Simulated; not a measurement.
# Mo2C3Er2, PBE: a self-consistent calculation at fixed positions

Program: an electronic-structure code (development build), plane waves with its own PAW datasets. The cell matches entry 1521829 of the Crystallography Open Database, at 1.018 times its volume per atom.

## Input

Lengths are in Å, energies in eV and positions fractional. Keys for the starting density, mixing and convergence are left out.

```yaml
crystal:
  lattice:
    - [0.0, 3.329031, 0.0]
    - [5.814837, -1.664515, 0.0]
    - [2.058399, 0.0, -5.284957]
  atoms:
    - { symbol: Mo, position: [0.1516, 0.3032, 0.6722] }
    - { symbol: Mo, position: [0.8484, 0.6968, 0.3278] }
    - { symbol: C, position: [0.0, 0.0, 0.0] }
    - { symbol: Er, position: [0.3896, 0.7792, 0.8278] }
    - { symbol: Er, position: [0.6104, 0.2208, 0.1722] }
    - { symbol: C, position: [0.7511, 0.5022, 0.7382] }
    - { symbol: C, position: [0.2489, 0.4978, 0.2618] }
kpoints:
  mp_grid: { grid: [6, 4, 4], shift: [0.0, 0.5, 0.0] }
magnetization:
  spin_polarized: false
scf:
  occupations: { method: fermi_dirac }
  lower_state_search: "off"
hamiltonian:
  pseudopotentials: { kind: paw }
  xc: pbe
basis:
  ecutwfc: 420
```

## Result

- Free energy: -34838.5751 eV per cell, -4976.9393 eV per atom (its zero depends on the PAW datasets)
- Energy extrapolated to zero smearing: -34838.0544 eV per cell
- Valence electrons: 84
- k-points at the start of the run: 48
- Spin: not polarised

Electrons near each atom are the smooth valence density's integral over a sphere (radii in Å: Mo 1.40, C 1.06, Er 1.40). The spheres may overlap, only waves up to 11 Å⁻¹ are summed, and the values aren't ionic charges.

| Atom | Electrons |
|---|---|
| Mo 1 | 12.94 |
| Mo 2 | 12.94 |
| C 3 | 3.89 |
| Er 4 | 20.17 |
| Er 5 | 20.17 |
| C 6 | 3.86 |
| C 7 | 3.86 |

Long-wave Fourier components of the smooth valence density, as its integral over the cell times exp(-iG·r), in electrons:

| h k l | d, Å | Re | Im |
|---|---|---|---|
| 0 1 0 | 5.418 | -4.05 | 0.00 |
| 0 0 1 | 5.285 | 10.0 | 0.00 |
| 0 1 1 | 4.740 | -3.47 | 0.00 |
| 0 1 -1 | 3.241 | 20.9 | 0.00 |
| 1 0 0 | 3.182 | -11.1 | 0.00 |
| 1 -1 0 | 3.182 | -11.1 | 0.00 |
| 0 2 1 | 2.871 | -21.9 | 0.00 |
| 1 0 1 | 2.864 | 9.99 | 0.00 |
| 1 -1 -1 | 2.864 | 9.99 | 0.00 |
| 0 1 2 | 2.811 | -27.3 | 0.00 |
| 0 2 0 | 2.709 | -29.6 | 0.00 |
| 0 0 2 | 2.643 | -24.2 | 0.00 |
| 1 -1 1 | 2.606 | -31.3 | 0.00 |
| 1 0 -1 | 2.606 | -31.3 | 0.00 |

This state isn't known to be the ground state.
